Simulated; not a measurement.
# AuAgCs2Cl6, a composed functional: a self-consistent calculation at fixed positions

Program: an electronic-structure code (development build), plane waves with its own PAW datasets. The cell is strained, with displaced atoms. It was generated, and needn't be a real material.

## Input

Lengths are in Å, energies in eV and positions fractional. Keys for the starting density, mixing and convergence are left out.

```yaml
crystal:
  lattice:
    - [-0.035079, 7.169715, 0.039344]
    - [7.254014, -0.035079, -0.168286]
    - [3.734997, 3.537969, -5.45231]
  atoms:
    - { symbol: Au, position: [0.993921, 0.990785, 0.976097] }
    - { symbol: Ag, position: [0.48165, 0.509204, 0.052849] }
    - { symbol: Cs, position: [0.752265, 0.254509, 0.505424] }
    - { symbol: Cs, position: [0.207769, 0.743091, 0.511818] }
    - { symbol: Cl, position: [0.265739, 0.281534, 0.432811] }
    - { symbol: Cl, position: [0.702016, 0.738879, 0.581867] }
    - { symbol: Cl, position: [0.237295, 0.225737, 0.999742] }
    - { symbol: Cl, position: [0.231757, 0.769752, 0.037753] }
    - { symbol: Cl, position: [0.786382, 0.776244, 0.991581] }
    - { symbol: Cl, position: [0.777232, 0.224074, 0.988104] }
kpoints:
  mp_grid: { grid: [2, 2, 2], shift: [0, 0, 0] }
magnetization:
  spin_polarized: false
scf:
  occupations: { method: fermi_dirac }
hamiltonian:
  pseudopotentials: { kind: paw }
  xc:
    exchange: pbe
    correlation: pbe
    exx: [{ coeff: 0.298, omega: 1.033 }, { coeff: 0.111 }]
basis:
  ecutwfc: 420
```

## Result

The hybrid ran on the mesh above. Its free energy and density were then corrected to a 3×3×4 mesh, by adding the change that a PBE run showed between the two meshes.

- Free energy: -38586.3915 eV per cell, -3858.6391 eV per atom (its zero depends on the PAW datasets)
- Valence electrons: 98
- k-points at the start of the run: 8
- Spin: not polarised

Electrons near each atom are the smooth valence density's integral over a sphere (radii in Å: Au 1.40, Ag 1.40, Cs 1.40, Cl 1.28). The spheres may overlap, only waves up to 11 Å⁻¹ are summed, and the values aren't ionic charges.

| Atom | Electrons |
|---|---|
| Au 1 | 18.10 |
| Ag 2 | 18.31 |
| Cs 3 | 6.69 |
| Cs 4 | 6.69 |
| Cl 5 | 6.48 |
| Cl 6 | 6.21 |
| Cl 7 | 6.17 |
| Cl 8 | 6.24 |
| Cl 9 | 6.53 |
| Cl 10 | 6.24 |

Long-wave Fourier components of the smooth valence density, as the integral over the cell of the density times exp(-iG·r), in electrons:

| h k l | d, Å | Re | Im |
|---|---|---|---|
| 0 1 1 | 6.146 | 1.92 | 9.95 |
| 1 0 0 | 5.997 | 2.65 | -1.53 |
| 1 0 1 | 5.938 | -3.65 | 6.21 |
| 0 1 0 | 5.887 | 1.11 | 2.02 |
| 0 0 1 | 5.383 | 31.3 | -2.41 |
| 1 -1 0 | 5.121 | 31.5 | 2.72 |
| 1 1 1 | 5.073 | 30.5 | -2.00 |
| 1 -1 -1 | 3.787 | 27.7 | 3.37 |
| 1 1 2 | 3.739 | 25.0 | -3.52 |
| 1 1 0 | 3.647 | 27.5 | 3.51 |
| 1 -1 1 | 3.638 | 27.4 | -0.20 |
| 0 2 1 | 3.624 | 26.0 | -4.27 |
| 2 0 1 | 3.585 | 26.4 | 6.63 |
| 0 1 2 | 3.277 | 11.6 | 11.9 |

This state isn't known to be the ground state.
